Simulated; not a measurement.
# Zn3Tl3Sb3, a composed functional: a self-consistent calculation at fixed positions

Program: an electronic-structure code (development build), plane waves with its own PAW datasets. The cell is a known structure type with other elements put in, at an estimated volume. It was generated, and needn't be a real material.

## Input

Lengths are in Å, energies in eV and positions fractional. Keys for the starting density, mixing and convergence are left out.

```yaml
crystal:
  lattice:
    - [3.838212, 6.647975, 0.0]
    - [-3.838212, 6.647975, 0.0]
    - [0.0, 0.0, 4.697979]
  atoms:
    - { symbol: Zn, position: [0.7561, 0.2439, 0.5] }
    - { symbol: Zn, position: [0.2439, 0.0, 0.5] }
    - { symbol: Zn, position: [0.0, 0.7561, 0.5] }
    - { symbol: Tl, position: [0.0, 0.0, 0.0] }
    - { symbol: Tl, position: [0.6667, 0.6666, 0.5] }
    - { symbol: Tl, position: [0.3333, 0.3334, 0.5] }
    - { symbol: Sb, position: [0.42431, 0.57569, 0.0] }
    - { symbol: Sb, position: [0.57569, 0.0, 0.0] }
    - { symbol: Sb, position: [0.0, 0.42431, 0.0] }
kpoints:
  mp_grid: { grid: [3, 3, 4], shift: [0.0, 0.0, 0.5] }
magnetization:
  spin_polarized: false
scf:
  occupations: { method: fermi_dirac }
  lower_state_search: "off"
hamiltonian:
  pseudopotentials: { kind: paw }
  xc: { exchange: { rpw86: 0.56, pbe: 0.44 }, correlation: pbe }
basis:
  ecutwfc: 420
```

## Result

- Free energy: -64013.1762 eV per cell, -7112.5751 eV per atom (its zero depends on the PAW datasets)
- Energy extrapolated to zero smearing: -64013.0955 eV per cell
- Valence electrons: 120
- k-points at the start of the run: 8
- Spin: not polarised

Electrons near each atom are the smooth valence density's integral over a sphere (radii in Å: Zn 1.40, Tl 1.40, Sb 1.40). The spheres may overlap, only waves up to 11 Å⁻¹ are summed, and the values aren't ionic charges.

| Atom | Electrons |
|---|---|
| Zn 1 | 11.00 |
| Zn 2 | 11.00 |
| Zn 3 | 11.00 |
| Tl 4 | 11.26 |
| Tl 5 | 11.29 |
| Tl 6 | 11.29 |
| Sb 7 | 12.91 |
| Sb 8 | 12.91 |
| Sb 9 | 12.91 |

Long-wave Fourier components of the smooth valence density, as its integral over the cell times exp(-iG·r), in electrons:

| h k l | d, Å | Re | Im |
|---|---|---|---|
| 0 1 0 | 6.648 | 1.58 | 0.00 |
| 1 0 0 | 6.648 | 1.59 | 0.00 |
| 1 1 0 | 6.648 | 1.59 | 0.00 |
| 0 0 1 | 4.698 | -5.10 | 0.00 |
| 1 2 0 | 3.838 | 4.50 | 0.01 |
| 1 -1 0 | 3.838 | 4.50 | 0.01 |
| 2 1 0 | 3.838 | 4.50 | -0.01 |
| 0 1 1 | 3.837 | -1.16 | 0.00 |
| 0 1 -1 | 3.837 | -1.16 | 0.00 |
| 1 0 1 | 3.837 | -1.17 | 0.00 |
| 1 0 -1 | 3.837 | -1.17 | 0.00 |
| 1 1 1 | 3.837 | -1.17 | 0.00 |
| 1 1 -1 | 3.837 | -1.17 | 0.00 |
| 0 2 0 | 3.324 | 11.9 | 0.00 |

This state isn't known to be the ground state.
